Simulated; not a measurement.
# In2Br2, a composed functional: a self-consistent calculation at fixed positions

Program: an electronic-structure code (development build), plane waves with its own PAW datasets. The cell is strained, with displaced atoms. It was generated, and needn't be a real material.

## Input

Lengths are in Å, energies in eV and positions fractional. Keys for the starting density, mixing and convergence are left out.

```yaml
crystal:
  lattice:
    - [4.494156, 0.004484, -0.009756]
    - [2.24085, -6.235073, -0.004377]
    - [0.010347, 0.000383, -4.773416]
  atoms:
    - { symbol: In, position: [0.425333, 0.242795, 0.73383] }
    - { symbol: In, position: [0.587516, 0.80401, 0.247175] }
    - { symbol: Br, position: [0.142665, 0.706085, 0.734117] }
    - { symbol: Br, position: [0.775129, 0.322468, 0.256844] }
kpoints:
  mp_grid: { grid: [4, 3, 4], shift: [0.0, 0.0, 0.0] }
magnetization:
  spin_polarized: false
scf:
  occupations: { method: fermi_dirac }
  lower_state_search: "off"
hamiltonian:
  pseudopotentials: { kind: paw }
  xc: { exchange: { rpbe: 0.26, pbe: 0.74 }, correlation: lda }
basis:
  ecutwfc: 420
```

## Result

- Free energy: -16964.2009 eV per cell, -4241.0502 eV per atom (its zero depends on the PAW datasets)
- Energy extrapolated to zero smearing: -16964.2009 eV per cell
- Valence electrons: 40
- k-points at the start of the run: 26
- Spin: not polarised

Electrons near each atom are the smooth valence density's integral over a sphere (radii in Å: In 1.40, Br 1.40). The spheres may overlap, only waves up to 11 Å⁻¹ are summed, and the values aren't ionic charges.

| Atom | Electrons |
|---|---|
| In 1 | 11.31 |
| In 2 | 11.26 |
| Br 3 | 6.10 |
| Br 4 | 6.11 |

Long-wave Fourier components of the smooth valence density, as the integral over the cell of the density times exp(-iG·r), in electrons:

| h k l | d, Å | Re | Im |
|---|---|---|---|
| 0 1 0 | 6.237 | 0.14 | -0.27 |
| 0 0 1 | 4.773 | -1.55 | -0.05 |
| 1 0 0 | 4.231 | -13.1 | 1.56 |
| 1 1 0 | 4.225 | -5.78 | 3.38 |
| 0 1 -1 | 3.791 | -9.50 | 2.68 |
| 0 1 1 | 3.790 | 9.92 | -1.05 |
| 1 0 1 | 3.173 | 13.8 | 1.76 |
| 1 1 1 | 3.170 | -16.3 | 0.49 |
| 1 0 -1 | 3.160 | -13.0 | -0.67 |
| 1 1 -1 | 3.158 | 16.2 | -2.41 |
| 0 2 0 | 3.119 | -18.3 | 4.96 |
| 1 -1 0 | 3.055 | -0.94 | -1.56 |
| 1 2 0 | 3.049 | 3.51 | -3.54 |
| 0 2 -1 | 2.611 | -6.86 | 2.10 |

This state isn't known to be the ground state.
